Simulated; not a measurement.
# Ir4Si4Sm2, PBE: a self-consistent calculation at fixed positions

Program: an electronic-structure code (development build), plane waves with its own PAW datasets. The cell is strained, with displaced atoms. It was generated, and needn't be a real material.

## Input

Lengths are in Å, energies in eV and positions fractional. Keys for the starting density, mixing and convergence are left out.

```yaml
crystal:
  lattice:
    - [0.011438, 8.056112, 0.003667]
    - [4.001227, 0.005719, -0.010092]
    - [2.015912, 2.014627, -4.980757]
  atoms:
    - { symbol: Ir, position: [0.377612, 0.264436, 0.473235] }
    - { symbol: Ir, position: [0.873459, 0.29757, 0.480357] }
    - { symbol: Ir, position: [0.128981, 0.72204, 0.512868] }
    - { symbol: Ir, position: [0.650268, 0.774124, 0.487064] }
    - { symbol: Si, position: [0.196369, 0.444564, 0.241338] }
    - { symbol: Si, position: [0.686411, 0.401498, 0.244325] }
    - { symbol: Si, position: [0.332033, 0.604746, 0.717144] }
    - { symbol: Si, position: [0.831214, 0.631618, 0.713966] }
    - { symbol: Sm, position: [0.995187, 0.003492, 0.996387] }
    - { symbol: Sm, position: [0.48203, 0.906958, 0.067736] }
kpoints:
  mp_grid: { grid: [3, 5, 4], shift: [0.0, 0.0, 0.0] }
magnetization:
  spin_polarized: false
scf:
  occupations: { method: fermi_dirac }
  lower_state_search: "off"
hamiltonian:
  pseudopotentials: { kind: paw }
  xc: pbe
basis:
  ecutwfc: 420
```

## Result

- Free energy: -66771.0507 eV per cell, -6677.1051 eV per atom (its zero depends on the PAW datasets)
- Energy extrapolated to zero smearing: -66770.2925 eV per cell
- Valence electrons: 116
- k-points at the start of the run: 31
- Spin: not polarised

Electrons near each atom are the smooth valence density's integral over a sphere (radii in Å: Ir 1.40, Si 1.40, Sm 1.40). The spheres may overlap, only waves up to 11 Å⁻¹ are summed, and the values aren't ionic charges.

| Atom | Electrons |
|---|---|
| Ir 1 | 16.60 |
| Ir 2 | 16.53 |
| Ir 3 | 16.61 |
| Ir 4 | 16.52 |
| Si 5 | 4.45 |
| Si 6 | 4.36 |
| Si 7 | 4.24 |
| Si 8 | 4.66 |
| Sm 9 | 13.80 |
| Sm 10 | 13.97 |

Long-wave Fourier components of the smooth valence density, as its integral over the cell times exp(-iG·r), in electrons:

| h k l | d, Å | Re | Im |
|---|---|---|---|
| 1 0 0 | 7.470 | 1.19 | 0.38 |
| 1 0 1 | 5.120 | 0.59 | 5.00 |
| 0 0 1 | 4.977 | -32.1 | -9.01 |
| 2 0 0 | 3.735 | 12.0 | 4.27 |
| 2 0 1 | 3.733 | 23.3 | -1.31 |
| 0 1 1 | 3.719 | 18.7 | 1.57 |
| 0 1 0 | 3.706 | 8.43 | 6.61 |
| 1 0 -1 | 3.571 | -0.68 | -8.18 |
| 1 1 1 | 3.533 | 4.75 | -3.78 |
| 1 -1 0 | 3.520 | -1.91 | 4.70 |
| 1 -1 -1 | 3.157 | 2.14 | 2.18 |
| 1 1 0 | 3.151 | -2.35 | -2.65 |
| 2 1 1 | 2.843 | -17.7 | 7.29 |
| 2 -1 0 | 2.835 | -17.6 | -2.08 |

This state isn't known to be the ground state.
